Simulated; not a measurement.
# Pt, PBE: a self-consistent calculation at fixed positions

Program: an electronic-structure code (development build), plane waves with its own PAW datasets. The system is an isolated atom, molecule or cluster in a periodic box.

## Input

Lengths are in Å, energies in eV and positions fractional. Keys for the starting density, mixing and convergence are left out.

```yaml
crystal:
  lattice:
    - [9.619453, 0.0, 0.0]
    - [0.0, 9.664669, 0.0]
    - [0.0, 0.0, 9.362759]
  atoms:
    - { symbol: Pt, position: [0.5, 0.5, 0.5], spin: 2.0 }
kpoints:
  mp_grid: { grid: [1, 1, 1], shift: [0.0, 0.0, 0.0] }
magnetization:
  spin_polarized: true
scf:
  occupations: { method: fermi_dirac }
hamiltonian:
  pseudopotentials: { kind: paw }
  xc: pbe
basis:
  ecutwfc: 420
```

## Result

- Free energy: -12517.6389 eV per cell, -12517.6389 eV per atom (its zero depends on the PAW datasets)
- Energy extrapolated to zero smearing: -12517.5083 eV per cell
- Valence electrons: 18
- k-points at the start of the run: 1
- Spin: collinear
- Total spin moment of the cell: about 2.0 μB

Electrons near each atom are the smooth valence density's integral over a sphere (radii in Å: Pt 1.40). The spheres may overlap, only waves up to 11 Å⁻¹ are summed, and the values aren't ionic charges. The spin moments are the program's own, from other spheres that don't overlap.

| Atom | Electrons | Spin moment, μB |
|---|---|---|
| Pt 1 | 16.45 | 1.99 |

Long-wave Fourier components of the smooth valence density, as its integral over the cell times exp(-iG·r), in electrons:

| h k l | d, Å | Re | Im |
|---|---|---|---|
| 0 1 0 | 9.665 | -17.0 | 0.00 |
| 1 0 0 | 9.620 | -17.0 | 0.00 |
| 0 0 1 | 9.363 | -17.0 | 0.00 |
| 1 1 0 | 6.818 | 16.1 | 0.00 |
| 1 -1 0 | 6.818 | 16.1 | 0.00 |
| 0 1 1 | 6.725 | 16.1 | 0.00 |
| 0 1 -1 | 6.725 | 16.1 | 0.00 |
| 1 0 1 | 6.709 | 16.1 | 0.00 |
| 1 0 -1 | 6.709 | 16.1 | 0.00 |
| 1 1 1 | 5.511 | -15.3 | 0.00 |
| 1 1 -1 | 5.511 | -15.3 | 0.00 |
| 1 -1 1 | 5.511 | -15.3 | 0.00 |
| 1 -1 -1 | 5.511 | -15.3 | 0.00 |
| 0 2 0 | 4.832 | 14.6 | 0.00 |

This state isn't known to be the ground state.
